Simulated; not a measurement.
# In2Na2, PBE: a self-consistent calculation at fixed positions

Program: an electronic-structure code (development build), plane waves with its own PAW datasets. The cell matches entry 1538895 of the Crystallography Open Database, at 1.048 times its volume per atom.

## Input

Lengths are in Å, energies in eV and positions fractional. Keys for the starting density, mixing and convergence are left out.

```yaml
crystal:
  lattice:
    - [0.0, 3.724144, 3.724144]
    - [3.724144, 0.0, 3.724144]
    - [3.724144, 3.724144, 0.0]
  atoms:
    - { symbol: In, position: [0.0, 0.0, 0.0] }
    - { symbol: In, position: [0.25, 0.25, 0.25] }
    - { symbol: Na, position: [0.5, 0.5, 0.5] }
    - { symbol: Na, position: [0.75, 0.75, 0.75] }
kpoints:
  mp_grid: { grid: [4, 4, 4], shift: [0.0, 0.0, 0.0] }
magnetization:
  spin_polarized: false
scf:
  occupations: { method: fermi_dirac }
  lower_state_search: "off"
hamiltonian:
  pseudopotentials: { kind: paw }
  xc: pbe
basis:
  ecutwfc: 420
```

## Result

- Free energy: -14168.9338 eV per cell, -3542.2335 eV per atom (its zero depends on the PAW datasets)
- Energy extrapolated to zero smearing: -14168.8931 eV per cell
- Valence electrons: 44
- k-points at the start of the run: 8
- Spin: not polarised

Electrons near each atom are the smooth valence density's integral over a sphere (radii in Å: In 1.40, Na 1.40). The spheres may overlap, only waves up to 11 Å⁻¹ are summed, and the values aren't ionic charges.

| Atom | Electrons |
|---|---|
| In 1 | 11.41 |
| In 2 | 11.41 |
| Na 3 | 8.28 |
| Na 4 | 8.28 |

Long-wave Fourier components of the smooth valence density, as its integral over the cell times exp(-iG·r), in electrons:

| h k l | d, Å | Re | Im |
|---|---|---|---|
| 0 0 1 | 4.300 | 2.26 | -2.26 |
| 0 1 0 | 4.300 | 2.26 | -2.26 |
| 1 0 0 | 4.300 | 2.26 | -2.26 |
| 1 1 1 | 4.300 | 2.26 | 2.26 |
| 0 1 -1 | 2.633 | 25.8 | 0.00 |
| 1 0 -1 | 2.633 | 25.8 | 0.00 |
| 1 1 2 | 2.633 | 25.8 | 0.00 |
| 1 2 1 | 2.633 | 25.8 | 0.00 |
| 1 -1 0 | 2.633 | 25.8 | 0.00 |
| 2 1 1 | 2.633 | 25.8 | 0.00 |
| 1 1 -1 | 2.246 | -0.27 | 0.27 |
| 1 2 0 | 2.246 | -0.27 | -0.27 |
| 2 1 0 | 2.246 | -0.27 | -0.27 |
| 2 2 1 | 2.246 | -0.27 | 0.27 |

This state isn't known to be the ground state.
